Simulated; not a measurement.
# Pt4H16K7, a composed functional: a self-consistent calculation at fixed positions

Program: an electronic-structure code (development build), plane waves with its own PAW datasets. The cell is a crystal's, with a point defect. It was generated, and needn't be a real material.

## Input

Lengths are in Å, energies in eV and positions fractional. Keys for the starting density, mixing and convergence are left out.

```yaml
crystal:
  lattice:
    - [10.825596, -0.170761, 0.000972]
    - [-0.08538, 5.267458, 0.088901]
    - [0.000704, 0.128764, 8.000419]
  atoms:
    - { symbol: Pt, position: [0.009323, 0.981899, 0.974508] }
    - { symbol: Pt, position: [0.496916, 0.996488, 0.006011] }
    - { symbol: Pt, position: [0.250141, 0.480438, 0.51272] }
    - { symbol: Pt, position: [0.748274, 0.511511, 0.510255] }
    - { symbol: H, position: [0.091894, 0.217168, 0.997164] }
    - { symbol: H, position: [0.606154, 0.19299, 0.010665] }
    - { symbol: H, position: [0.149702, 0.722701, 0.507024] }
    - { symbol: H, position: [0.637656, 0.711375, 0.473552] }
    - { symbol: H, position: [0.381325, 0.797929, 0.008864] }
    - { symbol: H, position: [0.909931, 0.785926, 0.999547] }
    - { symbol: H, position: [0.353092, 0.30035, 0.507547] }
    - { symbol: H, position: [0.865173, 0.323482, 0.526216] }
    - { symbol: H, position: [0.99607, 0.966221, 0.199862] }
    - { symbol: H, position: [0.504762, 0.003799, 0.191757] }
    - { symbol: H, position: [0.259851, 0.530878, 0.679493] }
    - { symbol: H, position: [0.756436, 0.510216, 0.692233] }
    - { symbol: H, position: [0.255866, 0.516907, 0.284535] }
    - { symbol: H, position: [0.762783, 0.478995, 0.307338] }
    - { symbol: H, position: [0.002607, 0.008079, 0.809487] }
    - { symbol: H, position: [0.50924, 0.991799, 0.81997] }
    - { symbol: K, position: [0.00567, 0.492503, 0.264741] }
    - { symbol: K, position: [0.497215, 0.527654, 0.237742] }
    - { symbol: K, position: [0.000248, 0.517036, 0.751379] }
    - { symbol: K, position: [0.513584, 0.518542, 0.74843] }
    - { symbol: K, position: [0.744522, 0.021869, 0.247879] }
    - { symbol: K, position: [0.25138, 0.017874, 0.744681] }
    - { symbol: K, position: [0.738243, 0.988224, 0.767174] }
kpoints:
  mp_grid: { grid: [2, 4, 3], shift: [0.0, 0.0, 0.0] }
magnetization:
  spin_polarized: false
scf:
  occupations: { method: fermi_dirac }
  lower_state_search: "off"
hamiltonian:
  pseudopotentials: { kind: paw }
  xc: { exchange: r2scan, correlation: pbe }
basis:
  ecutwfc: 500
```

## Result

- Free energy: -61198.2388 eV per cell, -2266.6014 eV per atom (its zero depends on the PAW datasets)
- Energy extrapolated to zero smearing: -61198.1098 eV per cell
- Valence electrons: 151
- k-points at the start of the run: 14
- Spin: not polarised

Electrons near each atom are the smooth valence density's integral over a sphere (radii in Å: Pt 1.40, H 0.66, K 1.40). The spheres may overlap, only waves up to 11 Å⁻¹ are summed, and the values aren't ionic charges.

| Atom | Electrons |
|---|---|
| Pt 1 | 17.83 |
| Pt 2 | 17.78 |
| Pt 3 | 17.59 |
| Pt 4 | 17.59 |
| H 5 | 0.80 |
| H 6 | 0.79 |
| H 7 | 0.70 |
| H 8 | 0.73 |
| H 9 | 0.74 |
| H 10 | 0.84 |
| H 11 | 0.83 |
| H 12 | 0.73 |
| H 13 | 0.66 |
| H 14 | 0.84 |
| H 15 | 0.97 |
| H 16 | 0.88 |
| H 17 | 0.62 |
| H 18 | 0.74 |
| H 19 | 1.06 |
| H 20 | 0.85 |
| K 21 | 7.85 |
| K 22 | 7.87 |
| K 23 | 7.89 |
| K 24 | 7.87 |
| K 25 | 7.86 |
| K 26 | 7.88 |
| K 27 | 7.87 |

Long-wave Fourier components of the smooth valence density, as its integral over the cell times exp(-iG·r), in electrons:

| h k l | d, Å | Re | Im |
|---|---|---|---|
| 1 0 0 | 10.821 | -1.03 | 7.19 |
| 0 0 1 | 7.997 | 0.56 | 12.2 |
| 1 0 1 | 6.434 | 5.69 | 2.96 |
| 1 0 -1 | 6.428 | -8.19 | -3.23 |
| 2 0 0 | 5.411 | 7.38 | -4.17 |
| 0 1 0 | 5.263 | -6.90 | 3.12 |
| 1 -1 0 | 4.794 | 1.58 | 5.32 |
| 1 1 0 | 4.675 | -3.75 | 4.94 |
| 2 0 1 | 4.483 | 61.9 | -7.87 |
| 2 0 -1 | 4.479 | 58.9 | 5.82 |
| 0 1 1 | 4.465 | 60.5 | 8.75 |
| 0 1 -1 | 4.332 | 62.1 | -3.37 |
| 1 -1 -1 | 4.166 | -11.0 | -5.68 |
| 1 1 1 | 4.089 | 8.85 | 1.74 |

This state isn't known to be the ground state.
